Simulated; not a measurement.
# F6Ag2Cs2, r2SCAN: a self-consistent calculation at fixed positions

Program: an electronic-structure code (development build), plane waves with its own PAW datasets. The cell is strained, with displaced atoms. It was generated, and needn't be a real material.

## Input

Lengths are in Å, energies in eV and positions fractional. Keys for the starting density, mixing and convergence are left out.

```yaml
crystal:
  lattice:
    - [-3.186572, 3.024233, 4.077465]
    - [3.477749, -3.162821, 4.404782]
    - [3.169629, 3.145878, -4.183016]
  atoms:
    - { symbol: F, position: [0.712837, 0.2284, 0.917824] }
    - { symbol: F, position: [0.200619, 0.269194, 0.516472] }
    - { symbol: F, position: [0.292149, 0.802351, 0.074569] }
    - { symbol: F, position: [0.788158, 0.717689, 0.521531] }
    - { symbol: Ag, position: [0.513059, 0.996239, 0.508365] }
    - { symbol: Ag, position: [0.024975, 0.542075, 0.531254] }
    - { symbol: Cs, position: [0.243076, 0.256668, 0.02215] }
    - { symbol: Cs, position: [0.739003, 0.742942, 0.973632] }
    - { symbol: F, position: [0.768985, 0.256707, 0.532097] }
    - { symbol: F, position: [0.24474, 0.70401, 0.511782] }
kpoints:
  mp_grid: { grid: [4, 4, 4], shift: [0.0, 0.5, 0.0] }
magnetization:
  spin_polarized: false
scf:
  occupations: { method: fermi_dirac }
  lower_state_search: "off"
hamiltonian:
  pseudopotentials: { kind: paw }
  xc: r2scan
basis:
  ecutwfc: 500
```

## Result

- Free energy: -31438.9383 eV per cell, -3143.8938 eV per atom (its zero depends on the PAW datasets)
- Energy extrapolated to zero smearing: -31438.9066 eV per cell
- Valence electrons: 98
- k-points at the start of the run: 32
- Spin: not polarised

Electrons near each atom are the smooth valence density's integral over a sphere (radii in Å: F 0.96, Ag 1.40, Cs 1.40). The spheres may overlap, only waves up to 11 Å⁻¹ are summed, and the values aren't ionic charges.

| Atom | Electrons |
|---|---|
| F 1 | 6.77 |
| F 2 | 6.69 |
| F 3 | 6.75 |
| F 4 | 6.77 |
| Ag 5 | 18.36 |
| Ag 6 | 18.91 |
| Cs 7 | 6.70 |
| Cs 8 | 6.71 |
| F 9 | 6.69 |
| F 10 | 6.89 |

Long-wave Fourier components of the smooth valence density, as its integral over the cell times exp(-iG·r), in electrons:

| h k l | d, Å | Re | Im |
|---|---|---|---|
| 0 1 0 | 5.402 | -1.15 | 3.86 |
| 0 1 -1 | 5.065 | 1.43 | -1.10 |
| 1 0 -1 | 5.059 | 1.37 | -1.71 |
| 1 0 0 | 4.908 | 0.95 | -1.02 |
| 1 -1 0 | 4.526 | -33.7 | 1.59 |
| 0 0 1 | 4.510 | -34.0 | 7.48 |
| 1 1 -1 | 4.232 | 32.6 | -5.78 |
| 1 -1 -1 | 3.318 | 23.7 | 1.43 |
| 0 2 -1 | 3.206 | -22.6 | 11.7 |
| 1 1 0 | 3.120 | -21.4 | 4.50 |
| 1 -1 1 | 3.084 | 22.4 | -5.84 |
| 1 1 -2 | 3.053 | -21.9 | -1.60 |
| 2 0 -1 | 2.988 | -21.5 | 5.21 |
| 1 -2 0 | 2.832 | -6.78 | 5.05 |

This state isn't known to be the ground state.
